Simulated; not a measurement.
# V2Cl2O2, PBE +U: a self-consistent calculation at fixed positions

Program: an electronic-structure code (development build), plane waves with its own PAW datasets. The cell is strained, with displaced atoms. It was generated, and needn't be a real material.

## Input

Lengths are in Å, energies in eV and positions fractional. Keys for the starting density, mixing and convergence are left out.

```yaml
crystal:
  lattice:
    - [3.675407, -0.001453, 0.058351]
    - [-0.001269, 3.197307, 0.034251]
    - [0.122104, 0.082098, 7.704879]
  atoms:
    - { symbol: V, position: [0.983485, 0.480447, 0.132342] }
    - { symbol: V, position: [0.509574, 0.007386, 0.888781] }
    - { symbol: Cl, position: [0.988963, 0.036067, 0.318415] }
    - { symbol: Cl, position: [0.492433, 0.520855, 0.676433] }
    - { symbol: O, position: [0.986316, 0.949317, 0.959683] }
    - { symbol: O, position: [0.501018, 0.498406, 0.028611] }
kpoints:
  mp_grid: { grid: [5, 6, 3], shift: [0.0, 0.0, 0.0] }
magnetization:
  spin_polarized: true
scf:
  occupations: { method: fermi_dirac }
hamiltonian:
  pseudopotentials: { kind: paw }
  xc: pbe
  hubbard:
    projectors: all-electron-ortho-atomic
    sites: [{ species: V, l: d, u_eff: 5.59 }]
basis:
  ecutwfc: 420
```

## Result

- Free energy: -9116.0584 eV per cell, -1519.3431 eV per atom (its zero depends on the PAW datasets)
- Energy extrapolated to zero smearing: -9116.0584 eV per cell
- Valence electrons: 52
- k-points at the start of the run: 46
- Spin: collinear
- Total spin moment of the cell: about 4.0 μB

Electrons near each atom are the smooth valence density's integral over a sphere (radii in Å: V 1.40, Cl 1.28, O 0.95). The spheres may overlap, only waves up to 11 Å⁻¹ are summed, and the values aren't ionic charges. The spin moments are the program's own, from other spheres that don't overlap.

| Atom | Electrons | Spin moment, μB |
|---|---|---|
| V 1 | 13.01 | 1.54 |
| V 2 | 13.17 | 1.45 |
| Cl 3 | 6.55 | 0.00 |
| Cl 4 | 6.39 | 0.00 |
| O 5 | 5.88 | -0.01 |
| O 6 | 5.89 | -0.02 |

Long-wave Fourier components of the smooth valence density, as its integral over the cell times exp(-iG·r), in electrons:

| h k l | d, Å | Re | Im |
|---|---|---|---|
| 0 0 1 | 7.701 | 22.9 | -0.73 |
| 0 0 2 | 3.850 | 4.22 | 0.31 |
| 1 0 0 | 3.674 | -0.03 | 2.09 |
| 1 0 1 | 3.358 | -0.11 | -16.1 |
| 1 0 -1 | 3.276 | -1.42 | 18.6 |
| 0 1 0 | 3.197 | -0.27 | -0.41 |
| 0 1 1 | 2.975 | -1.38 | 7.29 |
| 0 1 -1 | 2.930 | 2.62 | -6.33 |
| 1 0 2 | 2.701 | -2.58 | -6.75 |
| 1 0 -2 | 2.617 | -2.34 | 7.32 |
| 0 0 3 | 2.567 | 2.11 | 2.93 |
| 0 1 2 | 2.486 | 0.91 | 22.3 |
| 0 1 -2 | 2.434 | 1.79 | -19.4 |
| 1 -1 0 | 2.413 | -1.69 | 0.44 |

This state isn't known to be the ground state.
